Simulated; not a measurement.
# B, r2SCAN: a self-consistent calculation at fixed positions

Program: an electronic-structure code (development build), plane waves with its own PAW datasets. The system is an isolated atom, molecule or cluster in a periodic box.

## Input

Lengths are in Å, energies in eV and positions fractional. Keys for the starting density, mixing and convergence are left out.

```yaml
crystal:
  lattice:
    - [11.120239, 0.0, 0.0]
    - [0.0, 11.546522, 0.0]
    - [0.0, 0.0, 11.383604]
  atoms:
    - { symbol: B, position: [0.5, 0.5, 0.5], spin: 1.0 }
kpoints:
  mp_grid: { grid: [1, 1, 1], shift: [0.0, 0.0, 0.0] }
magnetization:
  spin_polarized: true
scf:
  occupations: { method: fermi_dirac }
hamiltonian:
  pseudopotentials: { kind: paw }
  xc: r2scan
basis:
  ecutwfc: 500
```

## Result

- Free energy: -150.3636 eV per cell, -150.3636 eV per atom (its zero depends on the PAW datasets)
- Energy extrapolated to zero smearing: -150.3623 eV per cell
- Valence electrons: 3
- k-points at the start of the run: 1 (the crystal's symmetry wasn't imposed)
- Spin: collinear
- Total spin moment of the cell: about 1.0 μB

Electrons near each atom are the smooth valence density's integral over a sphere (radii in Å: B 1.15). The spheres may overlap, only waves up to 11 Å⁻¹ are summed, and the values aren't ionic charges. The spin moments are the program's own, from other spheres that don't overlap.

| Atom | Electrons | Spin moment, μB |
|---|---|---|
| B 1 | 1.89 | 1.00 |

Long-wave Fourier components of the smooth valence density, as its integral over the cell times exp(-iG·r), in electrons:

| h k l | d, Å | Re | Im |
|---|---|---|---|
| 0 1 0 | 11.546 | -2.80 | 0.00 |
| 0 0 1 | 11.384 | -2.79 | 0.00 |
| 1 0 0 | 11.120 | -2.78 | 0.00 |
| 0 1 1 | 8.106 | 2.55 | 0.00 |
| 0 1 -1 | 8.106 | 2.66 | 0.00 |
| 1 1 0 | 8.010 | 2.65 | 0.00 |
| 1 -1 0 | 8.010 | 2.54 | 0.00 |
| 1 0 1 | 7.955 | 2.65 | 0.00 |
| 1 0 -1 | 7.955 | 2.53 | 0.00 |
| 1 1 1 | 6.551 | -2.48 | 0.00 |
| 1 1 -1 | 6.551 | -2.47 | 0.00 |
| 1 -1 1 | 6.551 | -2.47 | 0.00 |
| 1 -1 -1 | 6.551 | -2.26 | 0.00 |
| 0 2 0 | 5.773 | 2.28 | 0.00 |

This state isn't known to be the ground state.
